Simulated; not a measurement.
# F4N4Cu4, a composed functional: a self-consistent calculation at fixed positions

Program: an electronic-structure code (development build), plane waves with its own PAW datasets. The cell is a known structure type with other elements put in, at an estimated volume. It was generated, and needn't be a real material.

## Input

Lengths are in Å, energies in eV and positions fractional. Keys for the starting density, mixing and convergence are left out.

```yaml
crystal:
  lattice:
    - [5.01029226, 0.0, 0.0]
    - [0.0, 5.0738039, 0.0]
    - [-0.92975697, 0.0, 5.15188158]
  atoms:
    - { symbol: F, position: [0.0636, 0.3244, 0.3476] }
    - { symbol: F, position: [0.9364, 0.8244, 0.1524] }
    - { symbol: F, position: [0.9364, 0.6756, 0.6524] }
    - { symbol: F, position: [0.0636, 0.1756, 0.8476] }
    - { symbol: "N", position: [0.4402, 0.7546, 0.4782] }
    - { symbol: "N", position: [0.5598, 0.2546, 0.0218] }
    - { symbol: "N", position: [0.5598, 0.2454, 0.5218] }
    - { symbol: "N", position: [0.4402, 0.7454, 0.9782] }
    - { symbol: Cu, position: [0.2911, 0.0472, 0.2151] }
    - { symbol: Cu, position: [0.7089, 0.5472, 0.2849] }
    - { symbol: Cu, position: [0.7089, 0.9528, 0.7849] }
    - { symbol: Cu, position: [0.2911, 0.4528, 0.7151] }
kpoints:
  mp_grid: { grid: [4, 4, 4], shift: [0.0, 0.5, 0.5] }
magnetization:
  spin_polarized: false
scf:
  occupations: { method: fermi_dirac, width: 0.08 }
  lower_state_search: "off"
hamiltonian:
  pseudopotentials: { kind: paw }
  xc: { exchange: { b88: 0.55, pbe: 0.45 }, correlation: lda }
basis:
  ecutwfc: 420
```

## Result

- Free energy: -31470.0722 eV per cell, -2622.5060 eV per atom (its zero depends on the PAW datasets)
- Energy extrapolated to zero smearing: -31469.9688 eV per cell
- Valence electrons: 124
- k-points at the start of the run: 16
- Spin: not polarised

Electrons near each atom are the smooth valence density's integral over a sphere (radii in Å: F 0.96, N 1.02, Cu 1.40). The spheres may overlap, only waves up to 11 Å⁻¹ are summed, and the values aren't ionic charges.

| Atom | Electrons |
|---|---|
| F 1 | 6.72 |
| F 2 | 6.72 |
| F 3 | 6.72 |
| F 4 | 6.72 |
| N 5 | 4.47 |
| N 6 | 4.47 |
| N 7 | 4.47 |
| N 8 | 4.47 |
| Cu 9 | 18.65 |
| Cu 10 | 18.65 |
| Cu 11 | 18.65 |
| Cu 12 | 18.65 |

Long-wave Fourier components of the smooth valence density, as its integral over the cell times exp(-iG·r), in electrons:

| h k l | d, Å | Re | Im |
|---|---|---|---|
| 1 0 0 | 4.931 | -9.43 | 0.00 |
| 0 1 1 | 3.615 | 18.5 | 0.00 |
| 0 1 -1 | 3.615 | 18.5 | 0.00 |
| 1 1 0 | 3.536 | -20.0 | 0.00 |
| 1 -1 0 | 3.536 | 20.0 | 0.00 |
| 1 1 -1 | 3.106 | 52.0 | 0.00 |
| 1 -1 -1 | 3.106 | 52.0 | 0.00 |
| 1 1 1 | 2.756 | -44.7 | 0.00 |
| 1 -1 1 | 2.756 | -44.7 | 0.00 |
| 0 0 2 | 2.576 | -44.3 | 0.00 |
| 0 2 0 | 2.537 | 21.1 | 0.00 |
| 1 0 -2 | 2.470 | 9.74 | 0.00 |
| 2 0 0 | 2.465 | -23.9 | 0.00 |
| 0 1 2 | 2.297 | 6.50 | 0.00 |

This state isn't known to be the ground state.
